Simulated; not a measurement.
# Hg4Cl4Ag4Co4, r2SCAN: a self-consistent calculation at fixed positions

Program: an electronic-structure code (development build), plane waves with its own PAW datasets. The cell is a known structure type with other elements put in, then strained and with its atoms displaced. It was generated, and needn't be a real material.

## Input

Lengths are in Å, energies in eV and positions fractional. Keys for the starting density, mixing and convergence are left out.

```yaml
crystal:
  lattice:
    - [9.187142, 0.010346, 0.081192]
    - [0.004998, 4.377544, -0.058419]
    - [0.079324, -0.118142, 9.212587]
  atoms:
    - { symbol: Hg, position: [0.249294, 0.502342, 0.763376] }
    - { symbol: Hg, position: [0.756068, 0.491698, 0.227464] }
    - { symbol: Cl, position: [0.251082, 0.998535, 0.985957] }
    - { symbol: Cl, position: [0.752846, 0.999939, 0.015958] }
    - { symbol: Cl, position: [0.252695, 0.998721, 0.486359] }
    - { symbol: Cl, position: [0.748185, 0.998611, 0.517006] }
    - { symbol: Ag, position: [0.079039, 0.000331, 0.204221] }
    - { symbol: Ag, position: [0.426679, 0.00028, 0.205364] }
    - { symbol: Ag, position: [0.577225, 0.998792, 0.793408] }
    - { symbol: Ag, position: [0.924919, 0.999842, 0.793974] }
    - { symbol: Co, position: [0.005083, 0.496162, 0.744883] }
    - { symbol: Co, position: [0.495602, 0.498191, 0.752264] }
    - { symbol: Co, position: [0.503204, 0.496434, 0.25404] }
    - { symbol: Co, position: [0.990881, 0.496547, 0.25171] }
    - { symbol: Hg, position: [0.999723, 0.495513, 0.497806] }
    - { symbol: Hg, position: [0.502079, 0.495242, 0.494075] }
kpoints:
  mp_grid: { grid: [2, 4, 2], shift: [0.0, 0.0, 0.5] }
magnetization:
  spin_polarized: false
scf:
  occupations: { method: fermi_dirac }
  lower_state_search: "off"
hamiltonian:
  pseudopotentials: { kind: paw }
  xc: r2scan
basis:
  ecutwfc: 500
```

## Result

- Free energy: -110572.7729 eV per cell, -6910.7983 eV per atom (its zero depends on the PAW datasets)
- Energy extrapolated to zero smearing: -110572.4361 eV per cell
- Valence electrons: 252
- k-points at the start of the run: 8
- Spin: not polarised

Electrons near each atom are the smooth valence density's integral over a sphere (radii in Å: Hg 1.40, Cl 1.28, Ag 1.40, Co 1.39). The spheres may overlap, only waves up to 11 Å⁻¹ are summed, and the values aren't ionic charges.

| Atom | Electrons |
|---|---|
| Hg 1 | 18.81 |
| Hg 2 | 18.85 |
| Cl 3 | 6.18 |
| Cl 4 | 6.18 |
| Cl 5 | 6.13 |
| Cl 6 | 6.13 |
| Ag 7 | 18.07 |
| Ag 8 | 18.08 |
| Ag 9 | 18.07 |
| Ag 10 | 18.08 |
| Co 11 | 16.99 |
| Co 12 | 16.88 |
| Co 13 | 17.00 |
| Co 14 | 17.10 |
| Hg 15 | 18.77 |
| Hg 16 | 18.77 |

Long-wave Fourier components of the smooth valence density, as its integral over the cell times exp(-iG·r), in electrons:

| h k l | d, Å | Re | Im |
|---|---|---|---|
| 0 0 1 | 9.209 | -14.7 | -0.69 |
| 1 0 0 | 9.186 | 0.48 | 0.55 |
| 1 0 1 | 6.561 | 7.30 | 0.81 |
| 1 0 -1 | 6.447 | -7.39 | 0.38 |
| 0 0 2 | 4.605 | -90.7 | -0.46 |
| 2 0 0 | 4.593 | 74.1 | 1.11 |
| 0 1 0 | 4.376 | -39.1 | -2.46 |
| 1 0 2 | 4.146 | -4.52 | -2.39 |
| 2 0 1 | 4.139 | -23.3 | -0.43 |
| 1 0 -2 | 4.088 | 3.79 | 2.70 |
| 2 0 -1 | 4.082 | -27.4 | 1.29 |
| 0 1 -1 | 3.994 | 45.3 | 0.00 |
| 1 1 0 | 3.955 | 0.10 | -0.71 |
| 1 -1 0 | 3.947 | -1.81 | -0.18 |

This state isn't known to be the ground state.
